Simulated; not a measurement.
# B2Sn5Rh6, a composed functional: a self-consistent calculation at fixed positions

Program: an electronic-structure code (development build), plane waves with its own PAW datasets. The cell is a slab in vacuum. It was generated, and needn't be a real material.

## Input

Lengths are in Å, energies in eV and positions fractional. Keys for the starting density, mixing and convergence are left out.

```yaml
crystal:
  lattice:
    - [5.595908, 0.0, 0.0]
    - [0.132049, -6.462407, 0.0]
    - [0.0, 0.0, 22.18976658]
  atoms:
    - { symbol: B, position: [0.491254, 0.38202, 0.54861167] }
    - { symbol: Sn, position: [0.000538, 0.963749, 0.55058973] }
    - { symbol: Sn, position: [0.996729, 0.550196, 0.45380377] }
    - { symbol: Sn, position: [0.994845, 0.049802, 0.40002972] }
    - { symbol: B, position: [0.995065, 0.368231, 0.54969928] }
    - { symbol: Sn, position: [0.513954, 0.343723, 0.38305946] }
    - { symbol: Sn, position: [0.499591, 0.871876, 0.46732391] }
    - { symbol: Rh, position: [0.245045, 0.254022, 0.61198986] }
    - { symbol: Rh, position: [0.744119, 0.240681, 0.48902499] }
    - { symbol: Rh, position: [0.253188, 0.631869, 0.54558438] }
    - { symbol: Rh, position: [0.733236, 0.236827, 0.61694054] }
    - { symbol: Rh, position: [0.248352, 0.228196, 0.48527418] }
    - { symbol: Rh, position: [0.757054, 0.612803, 0.55330353] }
kpoints:
  mp_grid: { grid: [3, 3, 1], shift: [0.5, 0.0, 0.0] }
magnetization:
  spin_polarized: false
scf:
  occupations: { method: methfessel_paxton, width: 0.1167 }
  lower_state_search: "off"
hamiltonian:
  pseudopotentials: { kind: paw }
  xc: { exchange: { b88: 0.24, pbe: 0.76 }, correlation: pbe }
efield:
  axis: 3
  dipole_correction: true
  amplitude: 0.05
basis:
  ecutwfc: 420
```

## Result

- Free energy: -68896.7948 eV per cell, -5299.7534 eV per atom (its zero depends on the PAW datasets)
- Energy extrapolated to zero smearing: -68896.7914 eV per cell
- Valence electrons: 178
- k-points at the start of the run: 5
- Spin: not polarised

Electrons near each atom are the smooth valence density's integral over a sphere (radii in Å: B 1.15, Sn 1.40, Rh 1.40). The spheres may overlap, only waves up to 11 Å⁻¹ are summed, and the values aren't ionic charges.

| Atom | Electrons |
|---|---|
| B 1 | 3.16 |
| Sn 2 | 12.50 |
| Sn 3 | 12.49 |
| Sn 4 | 12.20 |
| B 5 | 3.27 |
| Sn 6 | 12.10 |
| Sn 7 | 12.22 |
| Rh 8 | 16.31 |
| Rh 9 | 16.71 |
| Rh 10 | 16.55 |
| Rh 11 | 16.18 |
| Rh 12 | 16.66 |
| Rh 13 | 16.53 |

Long-wave Fourier components of the smooth valence density, as its integral over the cell times exp(-iG·r), in electrons:

| h k l | d, Å | Re | Im |
|---|---|---|---|
| 0 0 1 | 22.190 | -158 | 11.7 |
| 0 0 2 | 11.095 | 107 | -18.9 |
| 0 0 3 | 7.397 | -49.2 | 19.3 |
| 0 1 0 | 6.462 | -8.17 | -41.5 |
| 0 1 1 | 6.205 | 13.0 | 27.2 |
| 0 1 -1 | 6.205 | 2.67 | 36.2 |
| 1 0 0 | 5.595 | 10.6 | 1.41 |
| 0 1 2 | 5.584 | -12.2 | 0.23 |
| 0 1 -2 | 5.584 | -1.70 | -16.8 |
| 0 0 4 | 5.547 | 5.76 | -13.5 |
| 1 0 1 | 5.425 | -10.9 | 2.42 |
| 1 0 -1 | 5.425 | -10.4 | -3.60 |
| 1 0 2 | 4.995 | 10.5 | -5.97 |
| 1 0 -2 | 4.995 | 9.83 | 3.35 |

This state isn't known to be the ground state.
